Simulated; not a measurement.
# DyPt3, r2SCAN: a self-consistent calculation at fixed positions

Program: an electronic-structure code (development build), plane waves with its own PAW datasets. The cell is a known structure type with other elements put in, at an estimated volume. It was generated, and needn't be a real material.

## Input

Lengths are in Å, energies in eV and positions fractional. Keys for the starting density, mixing and convergence are left out.

```yaml
crystal:
  lattice:
    - [4.092318, 0.0, 0.0]
    - [0.0, 4.092318, 0.0]
    - [0.0, 0.0, 4.092318]
  atoms:
    - { symbol: Dy, position: [0.0, 0.0, 0.0] }
    - { symbol: Pt, position: [0.0, 0.5, 0.5] }
    - { symbol: Pt, position: [0.5, 0.0, 0.5] }
    - { symbol: Pt, position: [0.5, 0.5, 0.0] }
kpoints:
  mp_grid: { grid: [5, 5, 5], shift: [0.0, 0.0, 0.0] }
magnetization:
  spin_polarized: false
scf:
  occupations: { method: tetrahedron }
hamiltonian:
  pseudopotentials: { kind: paw }
  xc: r2scan
basis:
  ecutwfc: 500
```

## Result

- Free energy: -48227.5625 eV per cell, -12056.8906 eV per atom (its zero depends on the PAW datasets)
- Valence electrons: 74
- k-points at the start of the run: 63 (the crystal's symmetry wasn't imposed)
- Spin: not polarised

Electrons near each atom are the smooth valence density's integral over a sphere (radii in Å: Dy 1.40, Pt 1.40). The spheres may overlap, only waves up to 11 Å⁻¹ are summed, and the values aren't ionic charges.

| Atom | Electrons |
|---|---|
| Dy 1 | 18.06 |
| Pt 2 | 17.05 |
| Pt 3 | 17.05 |
| Pt 4 | 17.05 |

Long-wave Fourier components of the smooth valence density, as its integral over the cell times exp(-iG·r), in electrons:

| h k l | d, Å | Re | Im |
|---|---|---|---|
| 0 0 1 | 4.092 | 1.55 | 0.00 |
| 0 1 0 | 4.092 | 1.55 | 0.00 |
| 1 0 0 | 4.092 | 1.55 | 0.00 |
| 0 1 1 | 2.894 | 1.71 | 0.00 |
| 0 1 -1 | 2.894 | 1.71 | 0.00 |
| 1 0 1 | 2.894 | 1.71 | 0.00 |
| 1 0 -1 | 2.894 | 1.71 | 0.00 |
| 1 1 0 | 2.894 | 1.71 | 0.00 |
| 1 -1 0 | 2.894 | 1.71 | 0.00 |
| 1 1 1 | 2.363 | 35.1 | 0.00 |
| 1 1 -1 | 2.363 | 35.1 | 0.00 |
| 1 -1 1 | 2.363 | 35.1 | 0.00 |
| 1 -1 -1 | 2.363 | 35.1 | 0.00 |
| 0 0 2 | 2.046 | 28.7 | 0.00 |

This state isn't known to be the ground state.
